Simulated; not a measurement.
# Nb4Ru4Ge4, PBE: a self-consistent calculation at fixed positions

Program: an electronic-structure code (development build), plane waves with its own PAW datasets. The cell is a known structure type with other elements put in, then strained and with its atoms displaced. It was generated, and needn't be a real material.

## Input

Lengths are in Å, energies in eV and positions fractional. Keys for the starting density, mixing and convergence are left out.

```yaml
crystal:
  lattice:
    - [6.644221, -0.03698, 0.023487]
    - [-0.022298, 4.005164, -0.004148]
    - [0.026967, -0.007898, 7.586433]
  atoms:
    - { symbol: Nb, position: [0.981391, 0.284184, 0.687474] }
    - { symbol: Nb, position: [0.53466, 0.78056, 0.191105] }
    - { symbol: Nb, position: [0.463732, 0.295163, 0.810441] }
    - { symbol: Nb, position: [0.019838, 0.713242, 0.327701] }
    - { symbol: Ru, position: [0.353103, 0.26341, 0.439021] }
    - { symbol: Ru, position: [0.143154, 0.726743, 0.917003] }
    - { symbol: Ru, position: [0.844748, 0.250863, 0.071251] }
    - { symbol: Ru, position: [0.653737, 0.748428, 0.557024] }
    - { symbol: Ge, position: [0.751472, 0.242013, 0.371584] }
    - { symbol: Ge, position: [0.765918, 0.746549, 0.86551] }
    - { symbol: Ge, position: [0.241723, 0.27259, 0.118746] }
    - { symbol: Ge, position: [0.273056, 0.747956, 0.630387] }
kpoints:
  mp_grid: { grid: [3, 5, 3], shift: [0.5, 0.5, 0.0] }
magnetization:
  spin_polarized: false
scf:
  occupations: { method: fermi_dirac }
  lower_state_search: "off"
hamiltonian:
  pseudopotentials: { kind: paw }
  xc: pbe
basis:
  ecutwfc: 420
```

## Result

- Free energy: -58907.3980 eV per cell, -4908.9498 eV per atom (its zero depends on the PAW datasets)
- Energy extrapolated to zero smearing: -58907.2411 eV per cell
- Valence electrons: 172
- k-points at the start of the run: 23
- Spin: not polarised

Electrons near each atom are the smooth valence density's integral over a sphere (radii in Å: Nb 1.40, Ru 1.40, Ge 1.40). The spheres may overlap, only waves up to 11 Å⁻¹ are summed, and the values aren't ionic charges.

| Atom | Electrons |
|---|---|
| Nb 1 | 11.18 |
| Nb 2 | 11.09 |
| Nb 3 | 11.19 |
| Nb 4 | 11.16 |
| Ru 5 | 15.23 |
| Ru 6 | 15.32 |
| Ru 7 | 15.25 |
| Ru 8 | 15.31 |
| Ge 9 | 13.54 |
| Ge 10 | 13.39 |
| Ge 11 | 13.27 |
| Ge 12 | 13.58 |

Long-wave Fourier components of the smooth valence density, as its integral over the cell times exp(-iG·r), in electrons:

| h k l | d, Å | Re | Im |
|---|---|---|---|
| 0 0 1 | 7.586 | -2.50 | 2.06 |
| 1 0 0 | 6.644 | 0.76 | 0.90 |
| 1 0 1 | 5.016 | 19.4 | 0.33 |
| 1 0 -1 | 4.981 | 10.6 | -1.32 |
| 0 1 0 | 4.005 | -9.08 | 0.18 |
| 0 0 2 | 3.793 | 5.48 | 2.52 |
| 0 1 -1 | 3.545 | 19.5 | 1.72 |
| 0 1 1 | 3.539 | -21.0 | -5.48 |
| 1 -1 0 | 3.447 | -1.63 | 4.96 |
| 1 1 0 | 3.413 | -4.87 | 4.23 |
| 2 0 0 | 3.322 | -25.2 | 3.94 |
| 1 0 2 | 3.304 | -12.2 | 3.39 |
| 1 0 -2 | 3.284 | 10.6 | -3.47 |
| 1 -1 1 | 3.145 | 2.57 | 3.24 |

This state isn't known to be the ground state.
